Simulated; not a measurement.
# NaRhRb2F6, PBEsol: a self-consistent calculation at fixed positions

Program: an electronic-structure code (development build), plane waves with its own PAW datasets. The cell matches entry 1539956 of the Crystallography Open Database, at 1.019 times its volume per atom.

## Input

Lengths are in Å, energies in eV and positions fractional. Keys for the starting density, mixing and convergence are left out.

```yaml
crystal:
  lattice:
    - [0.0, 4.272708, 4.272708]
    - [4.272708, 0.0, 4.272708]
    - [4.272708, 4.272708, 0.0]
  atoms:
    - { symbol: Na, position: [0.5, 0.5, 0.5] }
    - { symbol: Rh, position: [0.0, 0.0, 0.0] }
    - { symbol: Rb, position: [0.25, 0.25, 0.25] }
    - { symbol: Rb, position: [0.75, 0.75, 0.75] }
    - { symbol: F, position: [0.766, 0.234, 0.234] }
    - { symbol: F, position: [0.234, 0.766, 0.234] }
    - { symbol: F, position: [0.234, 0.766, 0.766] }
    - { symbol: F, position: [0.766, 0.234, 0.766] }
    - { symbol: F, position: [0.234, 0.234, 0.766] }
    - { symbol: F, position: [0.766, 0.766, 0.234] }
kpoints:
  mp_grid: { grid: [4, 4, 4], shift: [0.0, 0.0, 0.0] }
magnetization:
  spin_polarized: false
scf:
  occupations: { method: fermi_dirac }
  lower_state_search: "off"
hamiltonian:
  pseudopotentials: { kind: paw }
  xc: pbesol
basis:
  ecutwfc: 420
```

## Result

- Free energy: -19058.2837 eV per cell, -1905.8284 eV per atom (its zero depends on the PAW datasets)
- Energy extrapolated to zero smearing: -19058.2836 eV per cell
- Valence electrons: 86
- k-points at the start of the run: 8
- Spin: not polarised

Electrons near each atom are the smooth valence density's integral over a sphere (radii in Å: Na 1.40, Rh 1.40, Rb 1.40, F 0.96). The spheres may overlap, only waves up to 11 Å⁻¹ are summed, and the values aren't ionic charges.

| Atom | Electrons |
|---|---|
| Na 1 | 8.42 |
| Rh 2 | 16.58 |
| Rb 3 | 7.45 |
| Rb 4 | 7.45 |
| F 5 | 6.69 |
| F 6 | 6.69 |
| F 7 | 6.69 |
| F 8 | 6.69 |
| F 9 | 6.69 |
| F 10 | 6.69 |

Long-wave Fourier components of the smooth valence density, as its integral over the cell times exp(-iG·r), in electrons:

| h k l | d, Å | Re | Im |
|---|---|---|---|
| 0 0 1 | 4.934 | 10.0 | 0.00 |
| 0 1 0 | 4.934 | 10.0 | 0.00 |
| 1 0 0 | 4.934 | 10.0 | 0.00 |
| 1 1 1 | 4.934 | 10.0 | 0.00 |
| 0 1 1 | 4.273 | 21.6 | 0.00 |
| 1 0 1 | 4.273 | 21.6 | 0.00 |
| 1 1 0 | 4.273 | 21.6 | 0.00 |
| 0 1 -1 | 3.021 | 15.1 | 0.00 |
| 1 0 -1 | 3.021 | 15.1 | 0.00 |
| 1 1 2 | 3.021 | 15.1 | 0.00 |
| 1 2 1 | 3.021 | 15.1 | 0.00 |
| 1 -1 0 | 3.021 | 15.1 | 0.00 |
| 2 1 1 | 3.021 | 15.1 | 0.00 |
| 0 1 2 | 2.576 | 1.99 | 0.00 |

This state isn't known to be the ground state.
